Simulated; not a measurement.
# Co2F6Zn2, r2SCAN: a self-consistent calculation at fixed positions

Program: an electronic-structure code (development build), plane waves with its own PAW datasets. The cell is a known structure type with other elements put in, at an estimated volume. It was generated, and needn't be a real material.

## Input

Lengths are in Å, energies in eV and positions fractional. Keys for the starting density, mixing and convergence are left out.

```yaml
crystal:
  lattice:
    - [3.6764828, 0.0, 0.0]
    - [0.0, 7.35296559, 0.0]
    - [0.0, 0.0, 3.6764828]
  atoms:
    - { symbol: Co, position: [0.5, 0.25, 0.5], spin: 3.0 }
    - { symbol: Co, position: [0.5, 0.75, 0.5], spin: -3.0 }
    - { symbol: F, position: [0.0, 0.25, 0.5] }
    - { symbol: F, position: [0.0, 0.75, 0.5] }
    - { symbol: F, position: [0.5, 0.0, 0.5] }
    - { symbol: F, position: [0.5, 0.5, 0.5] }
    - { symbol: F, position: [0.5, 0.25, 0.0] }
    - { symbol: F, position: [0.5, 0.75, 0.0] }
    - { symbol: Zn, position: [0.0, 0.0, 0.0] }
    - { symbol: Zn, position: [0.0, 0.5, 0.0] }
kpoints:
  mp_grid: { grid: [5, 3, 5], shift: [0.0, 0.0, 0.0] }
magnetization:
  spin_polarized: true
scf:
  occupations: { method: tetrahedron }
hamiltonian:
  pseudopotentials: { kind: paw }
  xc: r2scan
basis:
  ecutwfc: 500
```

## Result

- Free energy: -21768.8952 eV per cell, -2176.8895 eV per atom (its zero depends on the PAW datasets)
- Valence electrons: 100
- k-points at the start of the run: 38 (the crystal's symmetry wasn't imposed)
- Spin: collinear
- Total spin moment of the cell: about -0.1 μB

Electrons near each atom are the smooth valence density's integral over a sphere (radii in Å: Co 1.39, F 0.96, Zn 1.40). The spheres may overlap, only waves up to 11 Å⁻¹ are summed, and the values aren't ionic charges. The spin moments are the program's own, from other spheres that don't overlap.

| Atom | Electrons | Spin moment, μB |
|---|---|---|
| Co 1 | 18.32 | 2.43 |
| Co 2 | 18.32 | -2.51 |
| F 3 | 6.86 | 0.08 |
| F 4 | 6.86 | -0.09 |
| F 5 | 6.86 | 0.06 |
| F 6 | 6.86 | -0.06 |
| F 7 | 6.86 | 0.08 |
| F 8 | 6.86 | -0.09 |
| Zn 9 | 10.82 | 0.35 |
| Zn 10 | 10.82 | -0.35 |

Long-wave Fourier components of the smooth valence density, as its integral over the cell times exp(-iG·r), in electrons:

| h k l | d, Å | Re | Im |
|---|---|---|---|
| 0 0 1 | 3.676 | -20.6 | 0.00 |
| 1 0 0 | 3.676 | -20.6 | 0.00 |
| 0 2 0 | 3.676 | -20.6 | 0.00 |
| 1 0 1 | 2.600 | 28.7 | 0.00 |
| 1 0 -1 | 2.600 | 28.5 | 0.00 |
| 0 2 1 | 2.600 | 28.5 | 0.00 |
| 0 2 -1 | 2.600 | 28.7 | 0.00 |
| 1 2 0 | 2.600 | 28.5 | 0.00 |
| 1 -2 0 | 2.600 | 28.7 | 0.00 |
| 1 2 1 | 2.123 | 18.9 | 0.00 |
| 1 2 -1 | 2.123 | 19.0 | 0.00 |
| 1 -2 1 | 2.123 | 18.8 | 0.00 |
| 1 -2 -1 | 2.123 | 19.0 | 0.00 |
| 0 0 2 | 1.838 | 51.8 | 0.00 |

This state isn't known to be the ground state.
